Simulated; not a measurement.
# Ca6Ge2O2, PBEsol: a self-consistent calculation at fixed positions

Program: an electronic-structure code (development build), plane waves with its own PAW datasets. The cell is strained, with displaced atoms. It was generated, and needn't be a real material.

## Input

Lengths are in Å, energies in eV and positions fractional. Keys for the starting density, mixing and convergence are left out.

```yaml
crystal:
  lattice:
    - [-3.349319, 3.317624, 4.669435]
    - [3.363668, -3.39018, 4.730886]
    - [3.327683, 3.368544, -4.720739]
  atoms:
    - { symbol: Ca, position: [0.223756, 0.244237, 0.981558] }
    - { symbol: Ca, position: [0.782562, 0.787849, 0.056722] }
    - { symbol: Ca, position: [0.292689, 0.24577, 0.475436] }
    - { symbol: Ca, position: [0.26068, 0.754849, 0.010684] }
    - { symbol: Ca, position: [0.693951, 0.748406, 0.493668] }
    - { symbol: Ca, position: [0.725482, 0.229563, 0.948021] }
    - { symbol: Ge, position: [0.23214, 0.693775, 0.434379] }
    - { symbol: Ge, position: [0.691184, 0.270073, 0.473924] }
    - { symbol: O, position: [0.98663, 0.015096, 0.965043] }
    - { symbol: O, position: [0.546543, 0.497624, 0.99265] }
kpoints:
  mp_grid: { grid: [4, 4, 4], shift: [0.5, 0.5, 0.0] }
magnetization:
  spin_polarized: false
scf:
  occupations: { method: fermi_dirac }
  lower_state_search: "off"
hamiltonian:
  pseudopotentials: { kind: paw }
  xc: pbesol
total_charge: 1
basis:
  ecutwfc: 420
```

## Result

- Free energy: -20408.8952 eV per cell, -2040.8895 eV per atom (its zero depends on the PAW datasets)
- Energy extrapolated to zero smearing: -20408.8147 eV per cell
- Valence electrons: 99
- k-points at the start of the run: 32
- Spin: not polarised

Electrons near each atom are the smooth valence density's integral over a sphere (radii in Å: Ca 1.40, Ge 1.40, O 0.95). The spheres may overlap, only waves up to 11 Å⁻¹ are summed, and the values aren't ionic charges.

| Atom | Electrons |
|---|---|
| Ca 1 | 8.62 |
| Ca 2 | 8.55 |
| Ca 3 | 8.60 |
| Ca 4 | 8.45 |
| Ca 5 | 8.58 |
| Ca 6 | 8.66 |
| Ge 7 | 12.81 |
| Ge 8 | 12.84 |
| O 9 | 5.67 |
| O 10 | 5.63 |

Long-wave Fourier components of the smooth valence density, as its integral over the cell times exp(-iG·r), in electrons:

| h k l | d, Å | Re | Im |
|---|---|---|---|
| 0 1 -1 | 5.488 | -0.14 | -2.07 |
| 0 1 0 | 5.459 | -2.34 | -1.50 |
| 1 0 -1 | 5.444 | 12.8 | 0.32 |
| 1 0 0 | 5.409 | -6.64 | 1.03 |
| 1 -1 0 | 4.745 | 2.63 | -1.91 |
| 0 0 1 | 4.714 | 2.17 | -6.63 |
| 1 1 -1 | 4.700 | 0.71 | -5.70 |
| 0 2 -1 | 3.361 | 16.4 | -2.59 |
| 1 -1 -1 | 3.346 | 15.8 | 0.04 |
| 1 1 -2 | 3.343 | 17.5 | -10.3 |
| 1 -1 1 | 3.343 | 15.7 | 5.36 |
| 2 0 -1 | 3.317 | 12.6 | -0.04 |
| 1 1 0 | 3.314 | 17.4 | 7.46 |
| 1 -2 1 | 2.869 | -11.5 | 0.47 |

This state isn't known to be the ground state.
